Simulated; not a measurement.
# Hg2P2O8Li2S, r2SCAN: a self-consistent calculation at fixed positions

Program: an electronic-structure code (development build), plane waves with its own PAW datasets. The cell is a crystal's, with a point defect. It was generated, and needn't be a real material.

## Input

Lengths are in Å, energies in eV and positions fractional. Keys for the starting density, mixing and convergence are left out.

```yaml
crystal:
  lattice:
    - [4.674775, -0.006109, -0.025955]
    - [-0.006109, 4.659601, 0.025956]
    - [-0.045481, 0.045483, 8.180923]
  atoms:
    - { symbol: Hg, position: [0.500389, 0.000831, 0.155695] }
    - { symbol: Hg, position: [0.988814, 0.507351, 0.837756] }
    - { symbol: P, position: [0.003681, 0.496972, 0.259801] }
    - { symbol: P, position: [0.497652, 0.008487, 0.737329] }
    - { symbol: O, position: [0.189636, 0.321437, 0.14086] }
    - { symbol: O, position: [0.308904, 0.819848, 0.857936] }
    - { symbol: O, position: [0.817333, 0.681462, 0.13059] }
    - { symbol: O, position: [0.683987, 0.188616, 0.858016] }
    - { symbol: O, position: [0.20489, 0.692143, 0.366564] }
    - { symbol: O, position: [0.691156, 0.802357, 0.627582] }
    - { symbol: O, position: [0.808506, 0.295548, 0.371343] }
    - { symbol: O, position: [0.307369, 0.189754, 0.628303] }
    - { symbol: Li, position: [0.497215, 0.492989, 0.502525] }
    - { symbol: Li, position: [0.993856, 0.004815, 0.506766] }
    - { symbol: S, position: [0.9674, 0.926744, 0.011162] }
kpoints:
  mp_grid: { grid: [4, 4, 3], shift: [0.0, 0.5, 0.5] }
magnetization:
  spin_polarized: false
scf:
  occupations: { method: cold, width: 0.0101 }
hamiltonian:
  pseudopotentials: { kind: paw }
  xc: r2scan
total_charge: 2
basis:
  ecutwfc: 500
```

## Result

- Free energy: -35054.1313 eV per cell, -2336.9421 eV per atom (its zero depends on the PAW datasets)
- Energy extrapolated to zero smearing: -35054.1313 eV per cell
- Valence electrons: 108
- k-points at the start of the run: 24
- Spin: not polarised

Electrons near each atom are the smooth valence density's integral over a sphere (radii in Å: Hg 1.40, P 1.39, O 0.95, Li 1.40, S 1.32). The spheres may overlap, only waves up to 11 Å⁻¹ are summed, and the values aren't ionic charges.

| Atom | Electrons |
|---|---|
| Hg 1 | 18.46 |
| Hg 2 | 18.54 |
| P 3 | 8.81 |
| P 4 | 9.13 |
| O 5 | 5.87 |
| O 6 | 5.84 |
| O 7 | 5.98 |
| O 8 | 5.87 |
| O 9 | 5.80 |
| O 10 | 5.78 |
| O 11 | 5.78 |
| O 12 | 5.89 |
| Li 13 | 3.36 |
| Li 14 | 3.36 |
| S 15 | 5.75 |

Long-wave Fourier components of the smooth valence density, as its integral over the cell times exp(-iG·r), in electrons:

| h k l | d, Å | Re | Im |
|---|---|---|---|
| 0 0 1 | 8.180 | 18.0 | 0.40 |
| 1 0 0 | 4.675 | 3.47 | 1.43 |
| 0 1 0 | 4.659 | 3.62 | 1.88 |
| 0 0 2 | 4.090 | -14.2 | -1.44 |
| 1 0 -1 | 4.078 | 4.82 | -7.70 |
| 0 1 1 | 4.068 | 2.36 | -6.74 |
| 1 0 1 | 4.039 | 2.03 | 10.3 |
| 0 1 -1 | 4.029 | 3.82 | 11.3 |
| 1 -1 0 | 3.304 | -29.0 | -2.07 |
| 1 1 0 | 3.296 | -28.9 | 1.73 |
| 1 0 -2 | 3.095 | 2.36 | -21.4 |
| 0 1 2 | 3.091 | 2.81 | -21.7 |
| 1 -1 -1 | 3.081 | -17.7 | -2.35 |
| 1 0 2 | 3.061 | 0.86 | 23.4 |

This state isn't known to be the ground state.
